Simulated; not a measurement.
# AgGd, r2SCAN: a self-consistent calculation at fixed positions

Program: an electronic-structure code (development build), plane waves with its own PAW datasets. The cell is a known structure type with other elements put in, then strained and with its atoms displaced. It was generated, and needn't be a real material.

## Input

Lengths are in Å, energies in eV and positions fractional. Keys for the starting density, mixing and convergence are left out.

```yaml
crystal:
  lattice:
    - [3.646528, 0.01875, 0.043332]
    - [0.01875, 3.636992, 0.002896]
    - [0.043332, 0.002896, 3.571529]
  atoms:
    - { symbol: Ag, position: [0.091378, 0.955417, 0.134005] }
    - { symbol: Gd, position: [0.501103, 0.445209, 0.440515] }
kpoints:
  mp_grid: { grid: [5, 5, 5], shift: [0.5, 0.0, 0.5] }
magnetization:
  spin_polarized: true
scf:
  occupations: { method: gaussian, width: 0.1637 }
hamiltonian:
  pseudopotentials: { kind: paw }
  xc: r2scan
basis:
  ecutwfc: 500
```

## Result

- Free energy: -16949.6861 eV per cell, -8474.8430 eV per atom (its zero depends on the PAW datasets)
- Energy extrapolated to zero smearing: -16949.6765 eV per cell
- Valence electrons: 37
- k-points at the start of the run: 63
- Spin: collinear
- Total spin moment of the cell: about 7.5 μB

Electrons near each atom are the smooth valence density's integral over a sphere (radii in Å: Ag 1.40, Gd 1.40). The spheres may overlap, only waves up to 11 Å⁻¹ are summed, and the values aren't ionic charges. The spin moments are the program's own, from other spheres that don't overlap.

| Atom | Electrons | Spin moment, μB |
|---|---|---|
| Ag 1 | 18.32 | 0.02 |
| Gd 2 | 15.85 | 7.08 |

Long-wave Fourier components of the smooth valence density, as its integral over the cell times exp(-iG·r), in electrons:

| h k l | d, Å | Re | Im |
|---|---|---|---|
| 1 0 0 | 3.646 | -0.01 | -7.71 |
| 0 1 0 | 3.637 | 2.41 | -0.11 |
| 0 0 1 | 3.571 | -1.63 | -14.9 |
| 1 1 0 | 2.588 | 19.2 | -0.25 |
| 1 0 1 | 2.582 | 10.0 | -7.76 |
| 1 -1 0 | 2.562 | 15.6 | -11.4 |
| 0 1 1 | 2.550 | 15.9 | -0.03 |
| 0 1 -1 | 2.546 | 13.6 | 9.62 |
| 1 0 -1 | 2.521 | 18.6 | -0.39 |
| 1 1 1 | 2.114 | -1.74 | -12.7 |
| 1 -1 1 | 2.097 | -8.20 | -8.83 |
| 1 1 -1 | 2.078 | 0.47 | 4.78 |
| 1 -1 -1 | 2.066 | 3.46 | 4.47 |
| 2 0 0 | 1.823 | 8.46 | -6.69 |

This state isn't known to be the ground state.
